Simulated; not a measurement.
# Hf2Sn4, a composed functional: a self-consistent calculation at fixed positions

Program: an electronic-structure code (development build), plane waves with its own PAW datasets. The cell is a known structure type with other elements put in, at an estimated volume. It was generated, and needn't be a real material.

## Input

Lengths are in Å, energies in eV and positions fractional. Keys for the starting density, mixing and convergence are left out.

```yaml
crystal:
  lattice:
    - [4.165843, 0.0, 0.0]
    - [2.082922, -8.191057, 0.0]
    - [0.0, 0.0, -4.126974]
  atoms:
    - { symbol: Hf, position: [0.106, 0.788, 0.75] }
    - { symbol: Hf, position: [0.894, 0.212, 0.25] }
    - { symbol: Sn, position: [0.75, 0.5, 0.75] }
    - { symbol: Sn, position: [0.25, 0.5, 0.25] }
    - { symbol: Sn, position: [0.441, 0.118, 0.75] }
    - { symbol: Sn, position: [0.559, 0.882, 0.25] }
kpoints:
  mp_grid: { grid: [5, 3, 4], shift: [0.5, 0.5, 0.5] }
magnetization:
  spin_polarized: false
scf:
  occupations: { method: fermi_dirac }
  lower_state_search: "off"
hamiltonian:
  pseudopotentials: { kind: paw }
  xc: { exchange: r2scan, correlation: pbesol }
basis:
  ecutwfc: 500
```

## Result

- Free energy: -55681.9824 eV per cell, -9280.3304 eV per atom (its zero depends on the PAW datasets)
- Energy extrapolated to zero smearing: -55681.9476 eV per cell
- Valence electrons: 108
- k-points at the start of the run: 16
- Spin: not polarised

Electrons near each atom are the smooth valence density's integral over a sphere (radii in Å: Hf 1.40, Sn 1.40). The spheres may overlap, only waves up to 11 Å⁻¹ are summed, and the values aren't ionic charges.

| Atom | Electrons |
|---|---|
| Hf 1 | 23.83 |
| Hf 2 | 23.83 |
| Sn 3 | 12.37 |
| Sn 4 | 12.37 |
| Sn 5 | 12.43 |
| Sn 6 | 12.43 |

Long-wave Fourier components of the smooth valence density, as the integral over the cell of the density times exp(-iG·r), in electrons:

| h k l | d, Å | Re | Im |
|---|---|---|---|
| 0 1 0 | 8.191 | 4.75 | 0.00 |
| 0 2 0 | 4.096 | -14.3 | 0.00 |
| 1 0 0 | 4.037 | 13.2 | 0.00 |
| 1 1 0 | 4.037 | 13.2 | 0.00 |
| 0 1 1 | 3.686 | -25.0 | 0.00 |
| 0 1 -1 | 3.686 | 25.0 | 0.00 |
| 1 2 0 | 3.312 | -23.2 | 0.00 |
| 1 -1 0 | 3.312 | -23.2 | 0.00 |
| 0 2 1 | 2.907 | 0.44 | 0.00 |
| 0 2 -1 | 2.907 | -0.44 | 0.00 |
| 1 0 1 | 2.886 | 10.7 | 0.00 |
| 1 0 -1 | 2.886 | -10.7 | 0.00 |
| 1 1 1 | 2.886 | -10.7 | 0.00 |
| 1 1 -1 | 2.886 | 10.7 | 0.00 |

This state isn't known to be the ground state.
